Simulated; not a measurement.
# GaSe, PBE: a self-consistent calculation at fixed positions

Program: an electronic-structure code (development build), plane waves with its own PAW datasets. The cell is a known structure type with other elements put in, at an estimated volume. It was generated, and needn't be a real material.

## Input

Lengths are in Å, energies in eV and positions fractional. Keys for the starting density, mixing and convergence are left out.

```yaml
crystal:
  lattice:
    - [0.0, 2.933861, 2.933861]
    - [2.933861, 0.0, 2.933861]
    - [2.933861, 2.933861, 0.0]
  atoms:
    - { symbol: Ga, position: [0.0, 0.0, 0.0] }
    - { symbol: Se, position: [0.25, 0.25, 0.25] }
kpoints:
  mp_grid: { grid: [5, 5, 5], shift: [0.0, 0.0, 0.0] }
magnetization:
  spin_polarized: false
scf:
  occupations: { method: cold, width: 0.0566 }
  lower_state_search: "off"
hamiltonian:
  pseudopotentials: { kind: paw }
  xc: pbe
basis:
  ecutwfc: 420
```

## Result

- Free energy: -9252.3653 eV per cell, -4626.1827 eV per atom (its zero depends on the PAW datasets)
- Energy extrapolated to zero smearing: -9252.3629 eV per cell
- Valence electrons: 29
- k-points at the start of the run: 10
- Spin: not polarised

Electrons near each atom are the smooth valence density's integral over a sphere (radii in Å: Ga 1.40, Se 1.40). The spheres may overlap, only waves up to 11 Å⁻¹ are summed, and the values aren't ionic charges.

| Atom | Electrons |
|---|---|
| Ga 1 | 12.04 |
| Se 2 | 15.16 |

Long-wave Fourier components of the smooth valence density, as its integral over the cell times exp(-iG·r), in electrons:

| h k l | d, Å | Re | Im |
|---|---|---|---|
| 0 0 1 | 3.388 | 9.61 | -11.7 |
| 0 1 0 | 3.388 | 9.61 | -11.7 |
| 1 0 0 | 3.388 | 9.61 | -11.7 |
| 1 1 1 | 3.388 | 9.61 | 11.7 |
| 0 1 1 | 2.934 | -1.75 | 0.00 |
| 1 0 1 | 2.934 | -1.75 | 0.00 |
| 1 1 0 | 2.934 | -1.75 | 0.00 |
| 0 1 -1 | 2.075 | 15.2 | 0.00 |
| 1 0 -1 | 2.075 | 15.2 | 0.00 |
| 1 1 2 | 2.075 | 15.2 | 0.00 |
| 1 -1 0 | 2.075 | 15.2 | 0.00 |
| 1 2 1 | 2.075 | 15.2 | 0.00 |
| 2 1 1 | 2.075 | 15.2 | 0.00 |
| 0 1 2 | 1.769 | 6.26 | 6.80 |

This state isn't known to be the ground state.
